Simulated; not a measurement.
# Nb2Er2Tl8, a composed functional: a self-consistent calculation at fixed positions

Program: an electronic-structure code (development build), plane waves with its own PAW datasets. The cell is a known structure type with other elements put in, at an estimated volume. It was generated, and needn't be a real material.

## Input

Lengths are in Å, energies in eV and positions fractional. Keys for the starting density, mixing and convergence are left out.

```yaml
crystal:
  lattice:
    - [6.911665, 0.0, 0.0]
    - [0.0, 7.111568, 0.0]
    - [-0.747832, 0.0, 6.625269]
  atoms:
    - { symbol: Nb, position: [0.25, 0.3049, 0.0] }
    - { symbol: Nb, position: [0.75, 0.6951, 0.0] }
    - { symbol: Er, position: [0.25, 0.7662, 0.5] }
    - { symbol: Er, position: [0.75, 0.2338, 0.5] }
    - { symbol: Tl, position: [0.4947, 0.4351, 0.2692] }
    - { symbol: Tl, position: [0.0053, 0.4351, 0.7308] }
    - { symbol: Tl, position: [0.5053, 0.5649, 0.7308] }
    - { symbol: Tl, position: [0.9947, 0.5649, 0.2692] }
    - { symbol: Tl, position: [0.0981, 0.0832, 0.2507] }
    - { symbol: Tl, position: [0.4019, 0.0832, 0.7493] }
    - { symbol: Tl, position: [0.9019, 0.9168, 0.7493] }
    - { symbol: Tl, position: [0.5981, 0.9168, 0.2507] }
kpoints:
  mp_grid: { grid: [3, 3, 3], shift: [0.0, 0.0, 0.5] }
magnetization:
  spin_polarized: false
scf:
  occupations: { method: fermi_dirac }
  lower_state_search: standard
hamiltonian:
  pseudopotentials: { kind: paw }
  xc: { exchange: r2scan, correlation: pbesol }
basis:
  ecutwfc: 500
```

## Result

- Free energy: -125131.0467 eV per cell, -10427.5872 eV per atom (its zero depends on the PAW datasets)
- Energy extrapolated to zero smearing: -125130.5774 eV per cell
- Valence electrons: 174
- k-points at the start of the run: 10
- Spin: not polarised

Electrons near each atom are the smooth valence density's integral over a sphere (radii in Å: Nb 1.40, Er 1.40, Tl 1.40). The spheres may overlap, only waves up to 11 Å⁻¹ are summed, and the values aren't ionic charges.

| Atom | Electrons |
|---|---|
| Nb 1 | 11.57 |
| Nb 2 | 11.57 |
| Er 3 | 20.23 |
| Er 4 | 20.23 |
| Tl 5 | 11.58 |
| Tl 6 | 11.58 |
| Tl 7 | 11.58 |
| Tl 8 | 11.58 |
| Tl 9 | 11.42 |
| Tl 10 | 11.42 |
| Tl 11 | 11.42 |
| Tl 12 | 11.42 |

Long-wave Fourier components of the smooth valence density, as its integral over the cell times exp(-iG·r), in electrons:

| h k l | d, Å | Re | Im |
|---|---|---|---|
| 0 1 0 | 7.112 | -6.00 | 0.00 |
| 0 0 1 | 6.625 | -22.7 | 0.00 |
| 1 1 0 | 4.940 | 5.53 | 0.00 |
| 1 -1 0 | 4.940 | -5.53 | 0.00 |
| 0 1 1 | 4.848 | -6.13 | 0.00 |
| 0 1 -1 | 4.848 | -6.13 | 0.00 |
| 1 1 -1 | 4.123 | -50.5 | 0.00 |
| 1 -1 -1 | 4.123 | 50.5 | 0.00 |
| 1 1 1 | 3.816 | -49.1 | 0.00 |
| 1 -1 1 | 3.816 | 49.1 | 0.00 |
| 0 2 0 | 3.556 | -5.06 | 0.00 |
| 2 0 0 | 3.434 | -5.05 | 0.00 |
| 0 0 2 | 3.313 | -14.0 | 0.00 |
| 2 0 -1 | 3.199 | 38.0 | 0.00 |

This state isn't known to be the ground state.
